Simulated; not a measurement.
# Ni2Sn2, PBE: a self-consistent calculation at fixed positions

Program: an electronic-structure code (development build), plane waves with its own PAW datasets. The cell is a crystal's, with a point defect. It was generated, and needn't be a real material.

## Input

Lengths are in Å, energies in eV and positions fractional. Keys for the starting density, mixing and convergence are left out.

```yaml
crystal:
  lattice:
    - [-0.046404, 4.425953, -0.077115]
    - [4.460801, -0.046404, -0.078444]
    - [2.297326, 2.278374, -5.008179]
  atoms:
    - { symbol: Ni, position: [0.711326, 0.20879, 0.519469] }
    - { symbol: Ni, position: [0.22573, 0.709204, 0.51767] }
    - { symbol: Sn, position: [0.36195, 0.415113, 0.233381] }
    - { symbol: Sn, position: [0.612283, 0.577985, 0.78067] }
kpoints:
  mp_grid: { grid: [5, 5, 4], shift: [0.5, 0.0, 0.0] }
magnetization:
  spin_polarized: false
scf:
  occupations: { method: fermi_dirac }
  lower_state_search: "off"
hamiltonian:
  pseudopotentials: { kind: paw }
  xc: pbe
basis:
  ecutwfc: 420
```

## Result

- Free energy: -23724.6316 eV per cell, -5931.1579 eV per atom (its zero depends on the PAW datasets)
- Energy extrapolated to zero smearing: -23724.5764 eV per cell
- Valence electrons: 64
- k-points at the start of the run: 51
- Spin: not polarised

Electrons near each atom are the smooth valence density's integral over a sphere (radii in Å: Ni 1.38, Sn 1.40). The spheres may overlap, only waves up to 11 Å⁻¹ are summed, and the values aren't ionic charges.

| Atom | Electrons |
|---|---|
| Ni 1 | 17.44 |
| Ni 2 | 17.50 |
| Sn 3 | 12.60 |
| Sn 4 | 12.69 |

Long-wave Fourier components of the smooth valence density, as the integral over the cell of the density times exp(-iG·r), in electrons:

| h k l | d, Å | Re | Im |
|---|---|---|---|
| 0 0 1 | 4.926 | -28.6 | 3.60 |
| 0 1 1 | 4.118 | -12.3 | 0.29 |
| 1 0 1 | 4.090 | -15.0 | -0.50 |
| 0 1 0 | 4.007 | -17.4 | -0.36 |
| 1 0 0 | 3.982 | -15.3 | -1.40 |
| 1 -1 0 | 3.175 | -11.4 | 2.66 |
| 1 1 1 | 3.106 | -9.38 | -8.24 |
| 0 1 2 | 2.691 | 9.80 | -0.72 |
| 1 1 2 | 2.689 | 25.4 | 5.71 |
| 1 0 2 | 2.683 | 5.99 | -0.04 |
| 1 -1 -1 | 2.669 | 23.7 | 1.25 |
| 1 -1 1 | 2.668 | 31.2 | -4.41 |
| 0 1 -1 | 2.599 | 4.89 | 0.25 |
| 1 0 -1 | 2.592 | 9.54 | 1.43 |

This state isn't known to be the ground state. Spin polarisation was switched off, and a magnetic state may lie much lower.
